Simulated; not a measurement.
# ScB2Co3, a composed functional: a self-consistent calculation at fixed positions

Program: an electronic-structure code (development build), plane waves with its own PAW datasets. The cell is strained, with displaced atoms. It was generated, and needn't be a real material.

## Input

Lengths are in Å, energies in eV and positions fractional. Keys for the starting density, mixing and convergence are left out.

```yaml
crystal:
  lattice:
    - [4.925095, 0.02435, 0.053639]
    - [-2.44146, 4.255733, 0.002015]
    - [0.03305, 0.020515, 3.014234]
  atoms:
    - { symbol: Sc, position: [0.068643, 0.007157, 0.123404] }
    - { symbol: B, position: [0.277355, 0.641881, 0.016367] }
    - { symbol: B, position: [0.628271, 0.326301, 0.062349] }
    - { symbol: Co, position: [0.565759, 0.017494, 0.525861] }
    - { symbol: Co, position: [0.458949, 0.444596, 0.465714] }
    - { symbol: Co, position: [0.982543, 0.539537, 0.486102] }
kpoints:
  mp_grid: { grid: [3, 3, 4], shift: [0, 0, 0] }
magnetization:
  spin_polarized: false
scf:
  occupations: { method: gaussian, width: 0.2929 }
hamiltonian:
  pseudopotentials: { kind: paw }
  xc:
    exchange: pbe
    correlation: pbe
    exx: [{ coeff: 0.221, omega: 0.697 }, { coeff: 0.114 }]
basis:
  ecutwfc: 420
```

## Result

The hybrid ran on the mesh above. Its free energy and density were then corrected to a 4×4×6 mesh, by adding the change that a PBE run showed between the two meshes.

- Free energy: -17821.0735 eV per cell, -2970.1789 eV per atom (its zero depends on the PAW datasets)
- Valence electrons: 68
- k-points at the start of the run: 19
- Spin: not polarised

Electrons near each atom are the smooth valence density's integral over a sphere (radii in Å: Sc 1.40, B 1.15, Co 1.39). The spheres may overlap, only waves up to 11 Å⁻¹ are summed, and the values aren't ionic charges.

| Atom | Electrons |
|---|---|
| Sc 1 | 9.87 |
| B 2 | 2.98 |
| B 3 | 3.49 |
| Co 4 | 17.25 |
| Co 5 | 17.68 |
| Co 6 | 17.60 |

Long-wave Fourier components of the smooth valence density, as its integral over the cell times exp(-iG·r), in electrons:

| h k l | d, Å | Re | Im |
|---|---|---|---|
| 1 0 0 | 4.283 | -7.37 | -0.24 |
| 0 1 0 | 4.268 | -7.49 | -3.61 |
| 1 -1 0 | 4.247 | -7.53 | -5.58 |
| 0 0 1 | 3.014 | -30.4 | -7.06 |
| 1 0 1 | 2.495 | 9.75 | -8.14 |
| 0 1 1 | 2.477 | 12.1 | 3.72 |
| 1 1 0 | 2.474 | -5.42 | 12.0 |
| 1 -1 1 | 2.472 | 9.94 | -6.35 |
| 2 -1 0 | 2.462 | -7.62 | -17.2 |
| 1 -2 0 | 2.453 | -5.32 | 11.8 |
| 0 1 -1 | 2.446 | 13.7 | 0.31 |
| 1 -1 -1 | 2.444 | 15.5 | 6.49 |
| 1 0 -1 | 2.435 | 14.8 | -1.35 |
| 2 0 0 | 2.142 | 27.9 | -4.10 |

This state isn't known to be the ground state.
